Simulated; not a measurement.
# F6SiBa, PBE: a self-consistent calculation at fixed positions

Program: an electronic-structure code (development build), plane waves with its own PAW datasets. The cell is strained, with displaced atoms. It was generated, and needn't be a real material.

## Input

Lengths are in Å, energies in eV and positions fractional. Keys for the starting density, mixing and convergence are left out.

```yaml
crystal:
  lattice:
    - [3.532239, 2.100627, 2.304194]
    - [-3.597324, 2.142858, 2.366763]
    - [0.00403, -4.351746, 2.431571]
  atoms:
    - { symbol: F, position: [0.248171, 0.928715, 0.263009] }
    - { symbol: F, position: [0.238601, 0.256345, 0.913121] }
    - { symbol: F, position: [0.925131, 0.238273, 0.268003] }
    - { symbol: F, position: [0.742269, 0.086658, 0.753856] }
    - { symbol: F, position: [0.082906, 0.743094, 0.75662] }
    - { symbol: F, position: [0.775642, 0.738817, 0.076649] }
    - { symbol: Si, position: [0.998386, 0.011444, 0.002076] }
    - { symbol: Ba, position: [0.485039, 0.504747, 0.484681] }
kpoints:
  mp_grid: { grid: [4, 4, 4], shift: [0.5, 0.5, 0.5] }
magnetization:
  spin_polarized: false
scf:
  occupations: { method: fermi_dirac }
  lower_state_search: "off"
hamiltonian:
  pseudopotentials: { kind: paw }
  xc: pbe
basis:
  ecutwfc: 420
```

## Result

- Free energy: -11446.7400 eV per cell, -1430.8425 eV per atom (its zero depends on the PAW datasets)
- Energy extrapolated to zero smearing: -11446.7400 eV per cell
- Valence electrons: 56
- k-points at the start of the run: 32
- Spin: not polarised

Electrons near each atom are the smooth valence density's integral over a sphere (radii in Å: F 0.96, Si 1.40, Ba 1.40). The spheres may overlap, only waves up to 11 Å⁻¹ are summed, and the values aren't ionic charges.

| Atom | Electrons |
|---|---|
| F 1 | 6.79 |
| F 2 | 6.80 |
| F 3 | 6.81 |
| F 4 | 6.79 |
| F 5 | 6.78 |
| F 6 | 6.80 |
| Si 7 | 7.43 |
| Ba 8 | 7.29 |

Long-wave Fourier components of the smooth valence density, as the integral over the cell of the density times exp(-iG·r), in electrons:

| h k l | d, Å | Re | Im |
|---|---|---|---|
| 0 0 1 | 4.856 | 6.34 | -0.20 |
| 0 1 0 | 4.704 | 6.75 | -0.46 |
| 1 0 0 | 4.607 | 8.55 | -0.90 |
| 0 1 -1 | 3.710 | 5.44 | 1.05 |
| 1 0 -1 | 3.671 | 7.26 | 1.05 |
| 1 -1 0 | 3.564 | 6.09 | -0.06 |
| 0 1 1 | 3.123 | 3.35 | 0.10 |
| 1 0 1 | 3.088 | 4.79 | 0.38 |
| 1 1 0 | 3.073 | 3.90 | 0.58 |
| 1 1 -1 | 2.911 | 6.37 | 2.00 |
| 1 -1 -1 | 2.877 | 7.64 | 0.39 |
| 1 -1 1 | 2.869 | 6.27 | -2.66 |
| 0 0 2 | 2.428 | -11.6 | 3.20 |
| 1 1 1 | 2.366 | -26.4 | 0.62 |

This state isn't known to be the ground state.
